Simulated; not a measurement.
# K2In2S4, a composed functional: a self-consistent calculation at fixed positions

Program: an electronic-structure code (development build), plane waves with its own PAW datasets. The cell is a known structure type with other elements put in, at an estimated volume. It was generated, and needn't be a real material.

## Input

Lengths are in Å, energies in eV and positions fractional. Keys for the starting density, mixing and convergence are left out.

```yaml
crystal:
  lattice:
    - [-3.956566, 3.956566, 3.364784]
    - [3.956566, -3.956566, 3.364784]
    - [3.956566, 3.956566, -3.364784]
  atoms:
    - { symbol: K, position: [0.25, 0.25, 0.0] }
    - { symbol: K, position: [0.75, 0.75, 0.0] }
    - { symbol: In, position: [0.75, 0.25, 0.5] }
    - { symbol: In, position: [0.25, 0.75, 0.5] }
    - { symbol: S, position: [0.17544, 0.32456, 0.5] }
    - { symbol: S, position: [0.32456, 0.82456, 0.14912] }
    - { symbol: S, position: [0.82456, 0.67544, 0.5] }
    - { symbol: S, position: [0.67544, 0.17544, 0.85088] }
kpoints:
  mp_grid: { grid: [4, 4, 3], shift: [0.5, 0.5, 0.5] }
magnetization:
  spin_polarized: false
scf:
  occupations: { method: fermi_dirac }
  lower_state_search: "off"
hamiltonian:
  pseudopotentials: { kind: paw }
  xc: { exchange: { slater: 0.88, rpbe: 0.12 }, correlation: lyp }
basis:
  ecutwfc: 420
```

## Result

- Free energy: -17262.9370 eV per cell, -2157.8671 eV per atom (its zero depends on the PAW datasets)
- Energy extrapolated to zero smearing: -17262.9370 eV per cell
- Valence electrons: 68
- k-points at the start of the run: 16
- Spin: not polarised

Electrons near each atom are the smooth valence density's integral over a sphere (radii in Å: K 1.40, In 1.40, S 1.32). The spheres may overlap, only waves up to 11 Å⁻¹ are summed, and the values aren't ionic charges.

| Atom | Electrons |
|---|---|
| K 1 | 7.82 |
| K 2 | 7.82 |
| In 3 | 11.42 |
| In 4 | 11.42 |
| S 5 | 5.18 |
| S 6 | 5.18 |
| S 7 | 5.18 |
| S 8 | 5.18 |

Long-wave Fourier components of the smooth valence density, as its integral over the cell times exp(-iG·r), in electrons:

| h k l | d, Å | Re | Im |
|---|---|---|---|
| 0 0 1 | 5.595 | -10.8 | 0.00 |
| 1 -1 0 | 5.595 | -10.8 | 0.00 |
| 1 -1 1 | 3.957 | 21.7 | 0.00 |
| 1 -1 -1 | 3.957 | 21.7 | 0.00 |
| 1 1 -1 | 3.365 | -14.7 | 0.00 |
| 2 -1 0 | 3.132 | 8.14 | 0.00 |
| 2 -1 -1 | 3.132 | -8.14 | 0.00 |
| 0 1 1 | 3.132 | 8.14 | 0.00 |
| 0 1 -2 | 3.132 | -8.14 | 0.00 |
| 1 0 1 | 3.132 | -8.14 | 0.00 |
| 1 0 -2 | 3.132 | 8.14 | 0.00 |
| 1 -2 0 | 3.132 | -8.14 | 0.00 |
| 1 -2 1 | 3.132 | 8.14 | 0.00 |
| 2 0 -1 | 2.884 | 2.81 | 0.00 |

This state isn't known to be the ground state.
